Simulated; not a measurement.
# S6Tl4Sn2, r2SCAN: a self-consistent calculation at fixed positions

Program: an electronic-structure code (development build), plane waves with its own PAW datasets. The cell is a slab in vacuum. It was generated, and needn't be a real material.

## Input

Lengths are in Å, energies in eV and positions fractional. Keys for the starting density, mixing and convergence are left out.

```yaml
crystal:
  lattice:
    - [7.25353, 0.0, 0.0]
    - [0.037781, 3.751225, 0.0]
    - [0.0, 0.0, 18.22127]
  atoms:
    - { symbol: S, position: [0.112286, 0.660355, 0.567594] }
    - { symbol: S, position: [0.071976, 0.627353, 0.358183] }
    - { symbol: Tl, position: [0.833105, 0.187839, 0.464767] }
    - { symbol: Tl, position: [0.35336, 0.133094, 0.462738] }
    - { symbol: Tl, position: [0.856401, 0.102326, 0.262621] }
    - { symbol: Tl, position: [0.231683, 0.617498, 0.051441] }
    - { symbol: Sn, position: [0.737462, 0.199423, 0.04123] }
    - { symbol: Sn, position: [0.315626, 0.653306, 0.269716] }
    - { symbol: S, position: [0.571283, 0.558924, 0.576175] }
    - { symbol: S, position: [0.583907, 0.634183, 0.361721] }
    - { symbol: S, position: [0.712827, 0.587361, 0.118535] }
    - { symbol: S, position: [0.301904, 0.072887, 0.208063] }
kpoints:
  mp_grid: { grid: [3, 5, 1], shift: [0.0, 0.5, 0.0] }
magnetization:
  spin_polarized: false
scf:
  occupations: { method: fermi_dirac }
  lower_state_search: "off"
hamiltonian:
  pseudopotentials: { kind: paw }
  xc: r2scan
basis:
  ecutwfc: 500
```

## Result

- Free energy: -63341.7052 eV per cell, -5278.4754 eV per atom (its zero depends on the PAW datasets)
- Energy extrapolated to zero smearing: -63341.5559 eV per cell
- Valence electrons: 116
- k-points at the start of the run: 8
- Spin: not polarised

Electrons near each atom are the smooth valence density's integral over a sphere (radii in Å: S 1.32, Tl 1.40, Sn 1.40). The spheres may overlap, only waves up to 11 Å⁻¹ are summed, and the values aren't ionic charges.

| Atom | Electrons |
|---|---|
| S 1 | 4.86 |
| S 2 | 5.31 |
| Tl 3 | 11.13 |
| Tl 4 | 11.12 |
| Tl 5 | 11.19 |
| Tl 6 | 11.12 |
| Sn 7 | 12.53 |
| Sn 8 | 12.84 |
| S 9 | 4.87 |
| S 10 | 5.19 |
| S 11 | 5.64 |
| S 12 | 5.92 |

Long-wave Fourier components of the smooth valence density, as its integral over the cell times exp(-iG·r), in electrons:

| h k l | d, Å | Re | Im |
|---|---|---|---|
| 0 0 1 | 18.221 | -14.5 | -53.1 |
| 0 0 2 | 9.111 | 18.2 | -4.17 |
| 1 0 0 | 7.253 | -2.21 | -1.03 |
| 1 0 1 | 6.739 | -2.63 | 4.25 |
| 1 0 -1 | 6.739 | 4.02 | 4.72 |
| 0 0 3 | 6.074 | 4.88 | -5.02 |
| 1 0 2 | 5.675 | 0.16 | 9.77 |
| 1 0 -2 | 5.675 | -3.82 | 6.18 |
| 1 0 3 | 4.657 | 10.6 | 2.46 |
| 1 0 -3 | 4.657 | -6.57 | -0.83 |
| 0 0 4 | 4.555 | 26.2 | -19.5 |
| 1 0 4 | 3.858 | 2.63 | -5.66 |
| 1 0 -4 | 3.858 | 1.86 | -1.90 |
| 0 1 0 | 3.751 | -2.63 | -5.13 |

This state isn't known to be the ground state.
